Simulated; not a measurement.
# Li4Pt2, a composed functional: a self-consistent calculation at fixed positions

Program: an electronic-structure code (development build), plane waves with its own PAW datasets. The cell is a known structure type with other elements put in, at an estimated volume, with no exact symmetry. It was generated, and needn't be a real material.

## Input

Lengths are in Å, energies in eV and positions fractional. Keys for the starting density, mixing and convergence are left out.

```yaml
crystal:
  lattice:
    - [4.17100047, 0.05779817, 0.04949833]
    - [-2.0041552, 3.72589038, 2.7455886]
    - [2.06673584, -3.60743049, 2.63279844]
  atoms:
    - { symbol: Li, position: [0.34623, 0.07197, 0.402018] }
    - { symbol: Li, position: [0.337692, 0.579963, 0.907795] }
    - { symbol: Li, position: [0.630606, 0.441832, 0.086197] }
    - { symbol: Li, position: [0.631133, 0.890585, 0.604416] }
    - { symbol: Pt, position: [0.031508, 0.009911, 0.975737] }
    - { symbol: Pt, position: [0.963312, 0.479618, 0.492968] }
kpoints:
  mp_grid: { grid: [5, 4, 4], shift: [0.0, 0.5, 0.5] }
magnetization:
  spin_polarized: false
scf:
  occupations: { method: fermi_dirac, width: 0.0354 }
  lower_state_search: "off"
hamiltonian:
  pseudopotentials: { kind: paw }
  xc:
    exchange: { pbe: { weight: 1.0, kappa: 0.745, mu: 0.2797 } }
    correlation: { pbe: { weight: 1.0, beta: 0.0825 } }
basis:
  ecutwfc: 420
```

## Result

- Free energy: -26029.8633 eV per cell, -4338.3106 eV per atom (its zero depends on the PAW datasets)
- Energy extrapolated to zero smearing: -26029.8604 eV per cell
- Valence electrons: 48
- k-points at the start of the run: 40
- Spin: not polarised

Electrons near each atom are the smooth valence density's integral over a sphere (radii in Å: Li 1.40, Pt 1.40). The spheres may overlap, only waves up to 11 Å⁻¹ are summed, and the values aren't ionic charges.

| Atom | Electrons |
|---|---|
| Li 1 | 2.91 |
| Li 2 | 2.96 |
| Li 3 | 2.93 |
| Li 4 | 2.98 |
| Pt 5 | 16.98 |
| Pt 6 | 16.97 |

Long-wave Fourier components of the smooth valence density, as its integral over the cell times exp(-iG·r), in electrons:

| h k l | d, Å | Re | Im |
|---|---|---|---|
| 0 1 0 | 4.438 | -0.22 | -1.97 |
| 0 0 1 | 4.258 | 0.04 | 1.68 |
| 0 1 -1 | 3.692 | 21.6 | -1.69 |
| 1 0 0 | 3.672 | 19.9 | -0.05 |
| 1 -1 1 | 3.590 | 21.6 | 1.94 |
| 1 0 1 | 3.331 | 0.24 | -3.83 |
| 1 -1 0 | 3.258 | 0.37 | -2.69 |
| 0 1 1 | 2.687 | 12.2 | 2.37 |
| 1 1 0 | 2.534 | 0.10 | -6.00 |
| 1 -2 1 | 2.450 | -0.68 | 1.65 |
| 1 0 -1 | 2.436 | -0.27 | -4.49 |
| 1 -1 2 | 2.416 | 0.53 | -1.00 |
| 0 2 -1 | 2.276 | 0.95 | -3.66 |
| 0 2 0 | 2.219 | 18.1 | 1.00 |

This state isn't known to be the ground state.
